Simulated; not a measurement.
# Al4Ho2Ge2Ni, PBE: a self-consistent calculation at fixed positions

Program: an electronic-structure code (development build), plane waves with its own PAW datasets. The cell is a known structure type with other elements put in, then strained and with its atoms displaced. It was generated, and needn't be a real material.

## Input

Lengths are in Å, energies in eV and positions fractional. Keys for the starting density, mixing and convergence are left out.

```yaml
crystal:
  lattice:
    - [0.027933, 4.136577, 0.066393]
    - [4.163881, 0.027933, -0.009327]
    - [2.117725, 1.926945, -9.637235]
  atoms:
    - { symbol: Al, position: [0.047359, 0.592664, 0.885062] }
    - { symbol: Al, position: [0.477772, 0.069468, 0.863762] }
    - { symbol: Al, position: [0.995378, 0.464786, 0.122892] }
    - { symbol: Al, position: [0.440874, 0.897548, 0.137215] }
    - { symbol: Ho, position: [0.156762, 0.255768, 0.64652] }
    - { symbol: Ho, position: [0.81511, 0.765266, 0.395876] }
    - { symbol: Ge, position: [0.33546, 0.316752, 0.313419] }
    - { symbol: Ge, position: [0.60362, 0.677519, 0.680359] }
    - { symbol: Ni, position: [0.002196, 0.007359, 0.994235] }
kpoints:
  mp_grid: { grid: [5, 5, 2], shift: [0.0, 0.0, 0.0] }
magnetization:
  spin_polarized: false
scf:
  occupations: { method: fermi_dirac }
  lower_state_search: "off"
hamiltonian:
  pseudopotentials: { kind: paw }
  xc: pbe
basis:
  ecutwfc: 420
```

## Result

- Free energy: -39217.4736 eV per cell, -4357.4971 eV per atom (its zero depends on the PAW datasets)
- Energy extrapolated to zero smearing: -39216.7972 eV per cell
- Valence electrons: 100
- k-points at the start of the run: 26
- Spin: not polarised

Electrons near each atom are the smooth valence density's integral over a sphere (radii in Å: Al 1.40, Ho 1.40, Ge 1.40, Ni 1.38). The spheres may overlap, only waves up to 11 Å⁻¹ are summed, and the values aren't ionic charges.

| Atom | Electrons |
|---|---|
| Al 1 | 2.47 |
| Al 2 | 2.47 |
| Al 3 | 2.40 |
| Al 4 | 2.24 |
| Ho 5 | 19.11 |
| Ho 6 | 19.01 |
| Ge 7 | 13.10 |
| Ge 8 | 13.16 |
| Ni 9 | 18.29 |

Long-wave Fourier components of the smooth valence density, as its integral over the cell times exp(-iG·r), in electrons:

| h k l | d, Å | Re | Im |
|---|---|---|---|
| 0 0 1 | 9.662 | -14.1 | 4.08 |
| 0 0 2 | 4.831 | -0.34 | 0.55 |
| 0 1 1 | 4.074 | 22.5 | -4.37 |
| 1 0 0 | 4.070 | 16.1 | -2.72 |
| 0 1 0 | 4.066 | 6.68 | -0.34 |
| 1 0 1 | 4.017 | 15.9 | -2.78 |
| 1 0 -1 | 3.531 | 6.59 | -4.05 |
| 0 1 2 | 3.504 | 6.45 | 11.7 |
| 0 1 -1 | 3.489 | 13.5 | -2.56 |
| 1 0 2 | 3.430 | 9.69 | 10.2 |
| 0 0 3 | 3.221 | 50.1 | -5.17 |
| 1 1 1 | 2.954 | 56.3 | 1.17 |
| 1 -1 0 | 2.914 | 53.2 | 7.00 |
| 1 0 -2 | 2.870 | 33.0 | 6.62 |

This state isn't known to be the ground state.
